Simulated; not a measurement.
# As2In2O9Cs2, a composed functional: a self-consistent calculation at fixed positions

Program: an electronic-structure code (development build), plane waves with its own PAW datasets. The cell is a known structure type with other elements put in, at an estimated volume. It was generated, and needn't be a real material.

## Input

Lengths are in Å, energies in eV and positions fractional. Keys for the starting density, mixing and convergence are left out.

```yaml
crystal:
  lattice:
    - [7.521673, 0.0, 0.0]
    - [-0.772476, 8.496341, 0.0]
    - [-1.638363, -1.704935, 4.661247]
  atoms:
    - { symbol: As, position: [0.8555, 0.2769, 0.1248] }
    - { symbol: As, position: [0.1445, 0.7231, 0.8752] }
    - { symbol: In, position: [0.7241, 0.4694, 0.6738] }
    - { symbol: In, position: [0.2759, 0.5306, 0.3262] }
    - { symbol: O, position: [0.79, 0.2812, 0.436] }
    - { symbol: O, position: [0.21, 0.7188, 0.564] }
    - { symbol: O, position: [0.772, 0.1098, 0.878] }
    - { symbol: O, position: [0.228, 0.8902, 0.122] }
    - { symbol: O, position: [0.762, 0.432, 0.041] }
    - { symbol: O, position: [0.238, 0.568, 0.959] }
    - { symbol: O, position: [0.913, 0.6721, 0.792] }
    - { symbol: O, position: [0.087, 0.3279, 0.208] }
    - { symbol: O, position: [0.5, 0.5, 0.5] }
    - { symbol: Cs, position: [0.7033, 0.8477, 0.2835] }
    - { symbol: Cs, position: [0.2967, 0.1523, 0.7165] }
kpoints:
  mp_grid: { grid: [3, 3, 4], shift: [0.0, 0.0, 0.0] }
magnetization:
  spin_polarized: false
scf:
  occupations: { method: fermi_dirac, width: 0.0125 }
  lower_state_search: "off"
hamiltonian:
  pseudopotentials: { kind: paw }
  xc: { exchange: rpw86, correlation: pbe }
basis:
  ecutwfc: 420
```

## Result

- Free energy: -37673.3828 eV per cell, -2511.5589 eV per atom (its zero depends on the PAW datasets)
- Energy extrapolated to zero smearing: -37673.3828 eV per cell
- Valence electrons: 128
- k-points at the start of the run: 19
- Spin: not polarised

Electrons near each atom are the smooth valence density's integral over a sphere (radii in Å: As 1.40, In 1.40, O 0.95, Cs 1.40). The spheres may overlap, only waves up to 11 Å⁻¹ are summed, and the values aren't ionic charges.

| Atom | Electrons |
|---|---|
| As 1 | 17.44 |
| As 2 | 17.44 |
| In 3 | 12.72 |
| In 4 | 12.72 |
| O 5 | 5.75 |
| O 6 | 5.75 |
| O 7 | 5.94 |
| O 8 | 5.94 |
| O 9 | 5.88 |
| O 10 | 5.88 |
| O 11 | 5.92 |
| O 12 | 5.92 |
| O 13 | 6.03 |
| Cs 14 | 6.65 |
| Cs 15 | 6.65 |

Long-wave Fourier components of the smooth valence density, as its integral over the cell times exp(-iG·r), in electrons:

| h k l | d, Å | Re | Im |
|---|---|---|---|
| 0 1 0 | 7.979 | -34.2 | 0.00 |
| 1 0 0 | 6.995 | 18.2 | 0.00 |
| 1 -1 0 | 5.883 | -32.0 | 0.00 |
| 0 1 -1 | 4.808 | 22.0 | 0.00 |
| 1 1 0 | 4.801 | 30.7 | 0.00 |
| 1 0 -1 | 4.740 | 19.8 | 0.00 |
| 0 0 1 | 4.661 | 11.5 | 0.00 |
| 1 1 -1 | 4.518 | 10.8 | 0.00 |
| 0 2 0 | 3.990 | -8.89 | 0.00 |
| 1 -2 0 | 3.813 | -9.21 | 0.00 |
| 1 -1 -1 | 3.741 | -49.8 | 0.00 |
| 0 2 -1 | 3.729 | -37.3 | 0.00 |
| 1 -1 1 | 3.571 | 11.7 | 0.00 |
| 0 1 1 | 3.531 | -7.92 | 0.00 |

This state isn't known to be the ground state.
